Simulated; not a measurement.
# Pr4Sb4, r2SCAN: a self-consistent calculation at fixed positions

Program: an electronic-structure code (development build), plane waves with its own PAW datasets. The cell is strained, with displaced atoms. It was generated, and needn't be a real material.

## Input

Lengths are in Å, energies in eV and positions fractional. Keys for the starting density, mixing and convergence are left out.

```yaml
crystal:
  lattice:
    - [7.675654, -0.135708, -0.234466]
    - [-0.067854, 3.876959, 0.046085]
    - [-0.193586, 0.0761, 6.509046]
  atoms:
    - { symbol: Pr, position: [0.999523, 0.011745, 0.01605] }
    - { symbol: Pr, position: [0.993947, 0.956934, 0.516657] }
    - { symbol: Pr, position: [0.50378, 0.978031, 0.968355] }
    - { symbol: Pr, position: [0.498665, 0.021142, 0.496851] }
    - { symbol: Sb, position: [0.234761, 0.527113, 0.268442] }
    - { symbol: Sb, position: [0.245793, 0.495445, 0.768348] }
    - { symbol: Sb, position: [0.714541, 0.534061, 0.241805] }
    - { symbol: Sb, position: [0.702295, 0.514672, 0.736874] }
kpoints:
  mp_grid: { grid: [3, 5, 3], shift: [0.5, 0.5, 0.0] }
magnetization:
  spin_polarized: false
scf:
  occupations: { method: fermi_dirac, width: 0.0362 }
  lower_state_search: standard
hamiltonian:
  pseudopotentials: { kind: paw }
  xc: r2scan
basis:
  ecutwfc: 500
```

## Result

- Free energy: -53791.9679 eV per cell, -6723.9960 eV per atom (its zero depends on the PAW datasets)
- Energy extrapolated to zero smearing: -53791.8652 eV per cell
- Valence electrons: 112
- k-points at the start of the run: 23
- Spin: not polarised

Electrons near each atom are the smooth valence density's integral over a sphere (radii in Å: Pr 1.40, Sb 1.40). The spheres may overlap, only waves up to 11 Å⁻¹ are summed, and the values aren't ionic charges.

| Atom | Electrons |
|---|---|
| Pr 1 | 10.56 |
| Pr 2 | 10.57 |
| Pr 3 | 10.72 |
| Pr 4 | 10.69 |
| Sb 5 | 13.36 |
| Sb 6 | 13.38 |
| Sb 7 | 13.37 |
| Sb 8 | 13.46 |

Long-wave Fourier components of the smooth valence density, as the integral over the cell of the density times exp(-iG·r), in electrons:

| h k l | d, Å | Re | Im |
|---|---|---|---|
| 1 0 0 | 7.662 | -5.44 | -0.26 |
| 0 0 1 | 6.499 | -0.62 | 1.91 |
| 1 0 -1 | 5.109 | 0.03 | 3.03 |
| 1 0 1 | 4.816 | 0.48 | -3.69 |
| 0 1 0 | 3.874 | -12.5 | 6.38 |
| 2 0 0 | 3.831 | -9.45 | -13.0 |
| 1 -1 0 | 3.506 | 5.40 | 0.41 |
| 1 1 0 | 3.411 | 2.01 | 1.79 |
| 2 0 -1 | 3.390 | 0.10 | -2.32 |
| 0 1 1 | 3.361 | 3.07 | 0.22 |
| 0 1 -1 | 3.296 | -2.27 | -1.50 |
| 0 0 2 | 3.249 | -13.6 | 1.99 |
| 2 0 1 | 3.217 | 0.06 | 1.28 |
| 1 -1 -1 | 3.148 | 0.70 | 2.97 |

This state isn't known to be the ground state. Spin polarisation was switched off, and a magnetic state may lie much lower.
